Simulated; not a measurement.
# Er2Sn2Pd4, PBE: a self-consistent calculation at fixed positions

Program: an electronic-structure code (development build), plane waves with its own PAW datasets. The cell is strained, with displaced atoms. It was generated, and needn't be a real material.

## Input

Lengths are in Å, energies in eV and positions fractional. Keys for the starting density, mixing and convergence are left out.

```yaml
crystal:
  lattice:
    - [-3.442846, 6.858279, 3.485781]
    - [3.351007, -0.024785, 3.443512]
    - [3.35212, 3.396725, -0.025897]
  atoms:
    - { symbol: Er, position: [0.982993, 0.019491, 0.98687] }
    - { symbol: Er, position: [0.508883, 0.513595, 0.008282] }
    - { symbol: Sn, position: [0.245963, 0.77072, 0.485102] }
    - { symbol: Sn, position: [0.756585, 0.244302, 0.485959] }
    - { symbol: Pd, position: [0.127342, 0.360882, 0.260807] }
    - { symbol: Pd, position: [0.62767, 0.882049, 0.238352] }
    - { symbol: Pd, position: [0.375873, 0.14266, 0.73103] }
    - { symbol: Pd, position: [0.893666, 0.595693, 0.770849] }
kpoints:
  mp_grid: { grid: [3, 4, 5], shift: [0.0, 0.5, 0.5] }
magnetization:
  spin_polarized: false
scf:
  occupations: { method: fermi_dirac }
  lower_state_search: "off"
hamiltonian:
  pseudopotentials: { kind: paw }
  xc: pbe
basis:
  ecutwfc: 420
```

## Result

- Free energy: -64117.7899 eV per cell, -8014.7237 eV per atom (its zero depends on the PAW datasets)
- Energy extrapolated to zero smearing: -64117.1616 eV per cell
- Valence electrons: 144
- k-points at the start of the run: 30
- Spin: not polarised

Electrons near each atom are the smooth valence density's integral over a sphere (radii in Å: Er 1.40, Sn 1.40, Pd 1.40). The spheres may overlap, only waves up to 11 Å⁻¹ are summed, and the values aren't ionic charges.

| Atom | Electrons |
|---|---|
| Er 1 | 20.12 |
| Er 2 | 20.05 |
| Sn 3 | 12.23 |
| Sn 4 | 12.26 |
| Pd 5 | 17.25 |
| Pd 6 | 17.28 |
| Pd 7 | 17.22 |
| Pd 8 | 17.33 |

Long-wave Fourier components of the smooth valence density, as the integral over the cell of the density times exp(-iG·r), in electrons:

| h k l | d, Å | Re | Im |
|---|---|---|---|
| 1 0 0 | 7.965 | 2.04 | 1.92 |
| 0 1 0 | 4.156 | 0.16 | -5.13 |
| 1 0 1 | 4.115 | 1.56 | 9.82 |
| 0 1 1 | 4.054 | -0.92 | 1.25 |
| 2 0 0 | 3.982 | 16.0 | 1.67 |
| 0 0 1 | 3.951 | 14.1 | -1.44 |
| 1 -1 0 | 3.950 | 12.0 | 4.22 |
| 1 1 1 | 3.911 | 12.4 | -2.78 |
| 1 1 0 | 3.467 | -1.85 | -3.03 |
| 2 0 1 | 3.419 | -1.77 | 7.34 |
| 1 -1 -1 | 3.374 | -1.91 | 6.03 |
| 1 0 -1 | 3.153 | -0.47 | 2.86 |
| 2 1 1 | 3.140 | -1.17 | 4.88 |
| 2 -1 0 | 3.134 | -7.35 | 0.47 |

This state isn't known to be the ground state. Spin polarisation was switched off, and a magnetic state may lie much lower.
